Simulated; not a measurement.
# Pt4Zr4Ge4, a composed functional: a self-consistent calculation at fixed positions

Program: an electronic-structure code (development build), plane waves with its own PAW datasets. The cell is strained, with displaced atoms. It was generated, and needn't be a real material.

## Input

Lengths are in Å, energies in eV and positions fractional. Keys for the starting density, mixing and convergence are left out.

```yaml
crystal:
  lattice:
    - [6.5541, -0.002033, 0.012656]
    - [-0.001214, 3.915943, 0.018632]
    - [0.014569, 0.035924, 7.596526]
  atoms:
    - { symbol: Pt, position: [0.153646, 0.21717, 0.054598] }
    - { symbol: Pt, position: [0.358814, 0.745497, 0.589763] }
    - { symbol: Pt, position: [0.649799, 0.252385, 0.429932] }
    - { symbol: Pt, position: [0.871861, 0.744433, 0.938179] }
    - { symbol: Zr, position: [0.009861, 0.248744, 0.691411] }
    - { symbol: Zr, position: [0.455235, 0.736637, 0.176349] }
    - { symbol: Zr, position: [0.537794, 0.249791, 0.818183] }
    - { symbol: Zr, position: [0.978736, 0.754344, 0.310507] }
    - { symbol: Ge, position: [0.277978, 0.250599, 0.372047] }
    - { symbol: Ge, position: [0.249382, 0.754311, 0.890017] }
    - { symbol: Ge, position: [0.72518, 0.238765, 0.115534] }
    - { symbol: Ge, position: [0.755555, 0.752978, 0.623309] }
kpoints:
  mp_grid: { grid: [3, 5, 3], shift: [0.5, 0.5, 0.5] }
magnetization:
  spin_polarized: false
scf:
  occupations: { method: fermi_dirac }
  lower_state_search: "off"
hamiltonian:
  pseudopotentials: { kind: paw }
  xc: { exchange: { pbe: 0.77, rpbe: 0.23 }, correlation: lda }
basis:
  ecutwfc: 420
```

## Result

- Free energy: -84724.3275 eV per cell, -7060.3606 eV per atom (its zero depends on the PAW datasets)
- Energy extrapolated to zero smearing: -84724.2836 eV per cell
- Valence electrons: 176
- k-points at the start of the run: 23
- Spin: not polarised

Electrons near each atom are the smooth valence density's integral over a sphere (radii in Å: Pt 1.40, Zr 1.40, Ge 1.40). The spheres may overlap, only waves up to 11 Å⁻¹ are summed, and the values aren't ionic charges.

| Atom | Electrons |
|---|---|
| Pt 1 | 17.42 |
| Pt 2 | 17.28 |
| Pt 3 | 17.33 |
| Pt 4 | 17.38 |
| Zr 5 | 10.21 |
| Zr 6 | 10.31 |
| Zr 7 | 10.21 |
| Zr 8 | 10.07 |
| Ge 9 | 13.51 |
| Ge 10 | 13.91 |
| Ge 11 | 13.58 |
| Ge 12 | 13.63 |

Long-wave Fourier components of the smooth valence density, as the integral over the cell of the density times exp(-iG·r), in electrons:

| h k l | d, Å | Re | Im |
|---|---|---|---|
| 0 0 1 | 7.596 | 4.76 | 2.08 |
| 1 0 0 | 6.554 | -2.51 | -0.79 |
| 1 0 1 | 4.972 | 18.1 | -1.23 |
| 1 0 -1 | 4.953 | 19.7 | -6.68 |
| 0 1 0 | 3.916 | 2.56 | 0.27 |
| 0 0 2 | 3.798 | 16.0 | -1.19 |
| 0 1 1 | 3.494 | -20.9 | 0.08 |
| 0 1 -1 | 3.467 | 26.4 | 1.81 |
| 1 -1 0 | 3.362 | -0.75 | -6.31 |
| 1 1 0 | 3.361 | 5.01 | 3.58 |
| 1 0 2 | 3.292 | 10.8 | 2.99 |
| 1 0 -2 | 3.281 | -7.42 | -2.31 |
| 2 0 0 | 3.277 | -26.1 | 3.58 |
| 1 1 1 | 3.085 | 3.95 | -1.17 |

This state isn't known to be the ground state.
